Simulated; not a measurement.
# OsLuBa2O6, PBE +U: a self-consistent calculation at fixed positions

Program: an electronic-structure code (development build), plane waves with its own PAW datasets. The cell is a known structure type with other elements put in, at an estimated volume. It was generated, and needn't be a real material.

## Input

Lengths are in Å, energies in eV and positions fractional. Keys for the starting density, mixing and convergence are left out.

```yaml
crystal:
  lattice:
    - [0.0, 4.13643847, 4.13643847]
    - [4.13643847, 0.0, 4.13643847]
    - [4.13643847, 4.13643847, 0.0]
  atoms:
    - { symbol: Os, position: [0.0, 0.0, 0.0], spin: 3.0 }
    - { symbol: Lu, position: [0.5, 0.5, 0.5] }
    - { symbol: Ba, position: [0.25, 0.25, 0.25] }
    - { symbol: Ba, position: [0.75, 0.75, 0.75] }
    - { symbol: O, position: [0.765929255, 0.234070745, 0.234070745] }
    - { symbol: O, position: [0.234070745, 0.765929255, 0.765929255] }
    - { symbol: O, position: [0.234070745, 0.765929255, 0.234070745] }
    - { symbol: O, position: [0.765929255, 0.234070745, 0.765929255] }
    - { symbol: O, position: [0.234070745, 0.234070745, 0.765929255] }
    - { symbol: O, position: [0.765929255, 0.765929255, 0.234070745] }
kpoints:
  mp_grid: { grid: [4, 4, 4], shift: [0.0, 0.0, 0.0] }
magnetization:
  spin_polarized: true
scf:
  occupations: { method: gaussian, width: 0.0873 }
hamiltonian:
  pseudopotentials: { kind: paw }
  xc: pbe
  hubbard:
    projectors: all-electron-ortho-atomic
    sites: [{ species: Os, l: d, u_eff: 2.83 }]
basis:
  ecutwfc: 420
```

## Result

- Free energy: -41427.9533 eV per cell, -4142.7953 eV per atom (its zero depends on the PAW datasets)
- Energy extrapolated to zero smearing: -41427.9533 eV per cell
- Valence electrons: 97
- k-points at the start of the run: 8
- Spin: collinear
- Total spin moment of the cell: about 3.0 μB

Electrons near each atom are the smooth valence density's integral over a sphere (radii in Å: Os 1.40, Lu 1.40, Ba 1.40, O 0.95). The spheres may overlap, only waves up to 11 Å⁻¹ are summed, and the values aren't ionic charges. The spin moments are the program's own, from other spheres that don't overlap.

| Atom | Electrons | Spin moment, μB |
|---|---|---|
| Os 1 | 15.72 | 1.32 |
| Lu 2 | 23.23 | 0.02 |
| Ba 3 | 7.39 | 0.01 |
| Ba 4 | 7.39 | 0.01 |
| O 5 | 5.75 | 0.10 |
| O 6 | 5.75 | 0.10 |
| O 7 | 5.75 | 0.10 |
| O 8 | 5.75 | 0.10 |
| O 9 | 5.75 | 0.10 |
| O 10 | 5.75 | 0.10 |

Eigenvalues of the Hubbard occupation matrices (spin up; spin down):

- Os 1 5d: 0.46 0.46 0.98 0.98 0.98; 0.35 0.35 0.35 0.42 0.42

Long-wave Fourier components of the smooth valence density, as its integral over the cell times exp(-iG·r), in electrons:

| h k l | d, Å | Re | Im |
|---|---|---|---|
| 0 0 1 | 4.776 | -5.45 | 0.00 |
| 0 1 0 | 4.776 | -5.45 | 0.00 |
| 1 0 0 | 4.776 | -5.45 | 0.00 |
| 1 1 1 | 4.776 | -5.45 | 0.00 |
| 0 1 1 | 4.136 | 31.2 | 0.00 |
| 1 0 1 | 4.136 | 31.2 | 0.00 |
| 1 1 0 | 4.136 | 31.2 | 0.00 |
| 0 1 -1 | 2.925 | 23.5 | 0.00 |
| 1 0 -1 | 2.925 | 23.5 | 0.00 |
| 1 1 2 | 2.925 | 23.5 | 0.00 |
| 1 2 1 | 2.925 | 23.5 | 0.00 |
| 1 -1 0 | 2.925 | 23.5 | 0.00 |
| 2 1 1 | 2.925 | 23.5 | 0.00 |
| 0 1 2 | 2.494 | -8.84 | 0.00 |

This state isn't known to be the ground state.
